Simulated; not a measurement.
# Pb4N4Ca12, a composed functional: a self-consistent calculation at fixed positions

Program: an electronic-structure code (development build), plane waves with its own PAW datasets. The cell is a slab in vacuum. It was generated, and needn't be a real material.

## Input

Lengths are in Å, energies in eV and positions fractional. Keys for the starting density, mixing and convergence are left out.

```yaml
crystal:
  lattice:
    - [4.968174, 0.0, 0.0]
    - [-0.00197, -4.966038, 0.0]
    - [0.0, 0.0, 34.44773507]
  atoms:
    - { symbol: Pb, position: [0.495392, 0.496675, 0.24763939] }
    - { symbol: Pb, position: [0.508527, 0.499075, 0.39169497] }
    - { symbol: Pb, position: [0.500609, 0.49747, 0.53707011] }
    - { symbol: Pb, position: [0.498157, 0.498122, 0.67985647] }
    - { symbol: "N", position: [0.993999, 0.001091, 0.31908772] }
    - { symbol: "N", position: [0.001848, 0.9972, 0.46422229] }
    - { symbol: "N", position: [0.002769, 0.0049, 0.60918261] }
    - { symbol: "N", position: [0.996127, 0.003321, 0.75324938] }
    - { symbol: Ca, position: [0.507402, 0.001299, 0.24675062] }
    - { symbol: Ca, position: [0.50191, 0.998223, 0.39109952] }
    - { symbol: Ca, position: [0.499556, 0.99334, 0.53586004] }
    - { symbol: Ca, position: [0.497811, 0.996877, 0.68074124] }
    - { symbol: Ca, position: [0.998326, 0.499383, 0.24712547] }
    - { symbol: Ca, position: [0.999481, 0.497729, 0.39177729] }
    - { symbol: Ca, position: [0.999726, 0.504229, 0.53620372] }
    - { symbol: Ca, position: [5.1e-05, 0.508261, 0.68052225] }
    - { symbol: Ca, position: [0.491498, 0.494232, 0.31934508] }
    - { symbol: Ca, position: [0.501434, 0.506746, 0.46472741] }
    - { symbol: Ca, position: [0.50676, 0.506474, 0.6093073] }
    - { symbol: Ca, position: [0.494765, 0.497851, 0.75286814] }
kpoints:
  mp_grid: { grid: [4, 4, 1], shift: [0.5, 0.5, 0.0] }
magnetization:
  spin_polarized: false
scf:
  occupations: { method: fermi_dirac }
  lower_state_search: "off"
hamiltonian:
  pseudopotentials: { kind: paw }
  xc: { exchange: r2scan, correlation: pbe }
efield:
  axis: 3
  dipole_correction: true
basis:
  ecutwfc: 500
```

## Result

- Free energy: -71038.5726 eV per cell, -3551.9286 eV per atom (its zero depends on the PAW datasets)
- Energy extrapolated to zero smearing: -71038.3353 eV per cell
- Valence electrons: 196
- k-points at the start of the run: 8
- Spin: not polarised

Electrons near each atom are the smooth valence density's integral over a sphere (radii in Å: Pb 1.40, N 1.02, Ca 1.40). The spheres may overlap, only waves up to 11 Å⁻¹ are summed, and the values aren't ionic charges.

| Atom | Electrons |
|---|---|
| Pb 1 | 12.89 |
| Pb 2 | 13.06 |
| Pb 3 | 13.06 |
| Pb 4 | 13.08 |
| N 5 | 4.28 |
| N 6 | 4.29 |
| N 7 | 4.29 |
| N 8 | 4.27 |
| Ca 9 | 8.81 |
| Ca 10 | 8.81 |
| Ca 11 | 8.81 |
| Ca 12 | 8.81 |
| Ca 13 | 8.81 |
| Ca 14 | 8.81 |
| Ca 15 | 8.81 |
| Ca 16 | 8.81 |
| Ca 17 | 8.81 |
| Ca 18 | 8.78 |
| Ca 19 | 8.84 |
| Ca 20 | 8.47 |

Long-wave Fourier components of the smooth valence density, as its integral over the cell times exp(-iG·r), in electrons:

| h k l | d, Å | Re | Im |
|---|---|---|---|
| 0 0 1 | 34.448 | -105 | -9.24 |
| 0 0 2 | 17.224 | -25.8 | -5.15 |
| 0 0 3 | 11.483 | 28.0 | 8.95 |
| 0 0 4 | 8.612 | 23.3 | 11.3 |
| 0 0 5 | 6.889 | -8.26 | -6.80 |
| 0 0 6 | 5.741 | -20.3 | -35.8 |
| 1 0 0 | 4.968 | -56.7 | 0.51 |
| 0 1 0 | 4.966 | -56.7 | 0.41 |
| 0 0 7 | 4.921 | -3.22 | 56.5 |
| 1 0 1 | 4.917 | 31.1 | 3.68 |
| 1 0 -1 | 4.917 | 30.0 | -4.88 |
| 0 1 1 | 4.915 | 29.7 | 3.38 |
| 0 1 -1 | 4.915 | 31.6 | -5.08 |
| 1 0 2 | 4.774 | 6.93 | 3.04 |

This state isn't known to be the ground state.
